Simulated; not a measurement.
# BiKS2, HSE06: a self-consistent calculation at fixed positions

Program: an electronic-structure code (development build), plane waves with its own PAW datasets. The cell is a known structure type with other elements put in, at an estimated volume, with no exact symmetry. It was generated, and needn't be a real material.

## Input

Lengths are in Å, energies in eV and positions fractional. Keys for the starting density, mixing and convergence are left out.

```yaml
crystal:
  lattice:
    - [4.15907494, -0.00175977, 0.00160164]
    - [-2.08106105, 3.60569256, -0.00053422]
    - [-2.07716238, 1.20303522, 7.49943119]
  atoms:
    - { symbol: Bi, position: [0.467749, 0.448422, 0.499308] }
    - { symbol: K, position: [0.9855, 0.989858, 0.997612] }
    - { symbol: S, position: [0.245727, 0.78125, 0.704947] }
    - { symbol: S, position: [0.764273, 0.252934, 0.286658] }
kpoints:
  mp_grid: { grid: [3, 3, 2], shift: [0, 0, 0] }
magnetization:
  spin_polarized: false
scf:
  occupations: { method: fermi_dirac }
hamiltonian:
  pseudopotentials: { kind: paw }
  xc: hse06
basis:
  ecutwfc: 420
```

## Result

The hybrid ran on the mesh above. Its free energy and density were then corrected to a 5×5×3 mesh, by adding the change that a PBE run showed between the two meshes.

- Free energy: -15747.2931 eV per cell, -3936.8233 eV per atom (its zero depends on the PAW datasets)
- Valence electrons: 36
- k-points at the start of the run: 10
- Spin: not polarised

Electrons near each atom are the smooth valence density's integral over a sphere (radii in Å: Bi 1.40, K 1.40, S 1.32). The spheres may overlap, only waves up to 11 Å⁻¹ are summed, and the values aren't ionic charges.

| Atom | Electrons |
|---|---|
| Bi 1 | 12.57 |
| K 2 | 7.84 |
| S 3 | 5.29 |
| S 4 | 5.27 |

Long-wave Fourier components of the smooth valence density, as the integral over the cell of the density times exp(-iG·r), in electrons:

| h k l | d, Å | Re | Im |
|---|---|---|---|
| 0 0 1 | 7.500 | -7.97 | -0.02 |
| 0 0 2 | 3.750 | 9.10 | -0.07 |
| 0 1 0 | 3.559 | -2.26 | -2.52 |
| 1 -1 -1 | 3.558 | -2.53 | 1.22 |
| 1 0 0 | 3.556 | -2.79 | -1.28 |
| 0 1 1 | 3.433 | 7.60 | 3.83 |
| 1 -1 0 | 3.433 | 7.98 | -1.41 |
| 1 0 -1 | 3.429 | 7.91 | 2.55 |
| 0 1 -1 | 3.035 | 17.7 | 1.98 |
| 1 0 1 | 3.034 | 18.0 | 2.11 |
| 1 -1 -2 | 3.034 | 18.1 | -0.89 |
| 1 -1 1 | 2.814 | -0.69 | 1.24 |
| 0 1 2 | 2.814 | -0.28 | -2.05 |
| 1 0 -2 | 2.811 | -0.39 | -1.29 |

This state isn't known to be the ground state.
